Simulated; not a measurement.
# Sr4H8, PBE: a self-consistent calculation at fixed positions

Program: an electronic-structure code (development build), plane waves with its own PAW datasets. The cell is strained, with displaced atoms. It was generated, and needn't be a real material.

## Input

Lengths are in Å, energies in eV and positions fractional. Keys for the starting density, mixing and convergence are left out.

```yaml
crystal:
  lattice:
    - [7.481467, -0.049108, 0.136945]
    - [-0.042561, 6.434453, 0.119077]
    - [0.072268, 0.072505, 4.005528]
  atoms:
    - { symbol: Sr, position: [0.013501, 0.231019, 0.250932] }
    - { symbol: Sr, position: [0.993177, 0.763105, 0.744624] }
    - { symbol: Sr, position: [0.513826, 0.259337, 0.738704] }
    - { symbol: Sr, position: [0.486715, 0.73334, 0.25557] }
    - { symbol: H, position: [0.423091, 0.250564, 0.253331] }
    - { symbol: H, position: [0.569577, 0.759632, 0.739716] }
    - { symbol: H, position: [0.935093, 0.262008, 0.755379] }
    - { symbol: H, position: [0.077712, 0.740908, 0.265137] }
    - { symbol: H, position: [0.744861, 0.003922, 0.242057] }
    - { symbol: H, position: [0.261162, 0.993895, 0.767185] }
    - { symbol: H, position: [0.239794, 0.49917, 0.73497] }
    - { symbol: H, position: [0.757456, 0.500791, 0.250022] }
kpoints:
  mp_grid: { grid: [3, 3, 5], shift: [0.0, 0.0, 0.5] }
magnetization:
  spin_polarized: false
scf:
  occupations: { method: fermi_dirac }
  lower_state_search: "off"
hamiltonian:
  pseudopotentials: { kind: paw }
  xc: pbe
basis:
  ecutwfc: 420
```

## Result

- Free energy: -14306.9681 eV per cell, -1192.2473 eV per atom (its zero depends on the PAW datasets)
- Energy extrapolated to zero smearing: -14306.9681 eV per cell
- Valence electrons: 48
- k-points at the start of the run: 23
- Spin: not polarised

Electrons near each atom are the smooth valence density's integral over a sphere (radii in Å: Sr 1.40, H 0.66). The spheres may overlap, only waves up to 11 Å⁻¹ are summed, and the values aren't ionic charges.

| Atom | Electrons |
|---|---|
| Sr 1 | 8.08 |
| Sr 2 | 8.09 |
| Sr 3 | 8.07 |
| Sr 4 | 8.08 |
| H 5 | 0.69 |
| H 6 | 0.70 |
| H 7 | 0.70 |
| H 8 | 0.70 |
| H 9 | 0.61 |
| H 10 | 0.61 |
| H 11 | 0.61 |
| H 12 | 0.61 |

Long-wave Fourier components of the smooth valence density, as the integral over the cell of the density times exp(-iG·r), in electrons:

| h k l | d, Å | Re | Im |
|---|---|---|---|
| 1 0 0 | 7.477 | 0.04 | -0.44 |
| 0 1 0 | 6.431 | 0.21 | 0.02 |
| 1 -1 0 | 4.910 | 1.84 | 0.01 |
| 1 1 0 | 4.842 | 2.48 | 0.01 |
| 0 0 1 | 4.002 | -0.95 | -0.02 |
| 2 0 0 | 3.739 | 21.4 | -0.52 |
| 1 0 1 | 3.583 | 0.68 | 0.07 |
| 1 0 -1 | 3.475 | 0.08 | 0.02 |
| 0 1 1 | 3.455 | 0.21 | 0.00 |
| 0 1 -1 | 3.342 | 0.30 | -0.19 |
| 2 -1 0 | 3.252 | 0.35 | -0.07 |
| 0 2 0 | 3.215 | -20.1 | -0.66 |
| 2 1 0 | 3.212 | -0.04 | -0.06 |
| 1 1 1 | 3.166 | -16.4 | -0.82 |

This state isn't known to be the ground state.
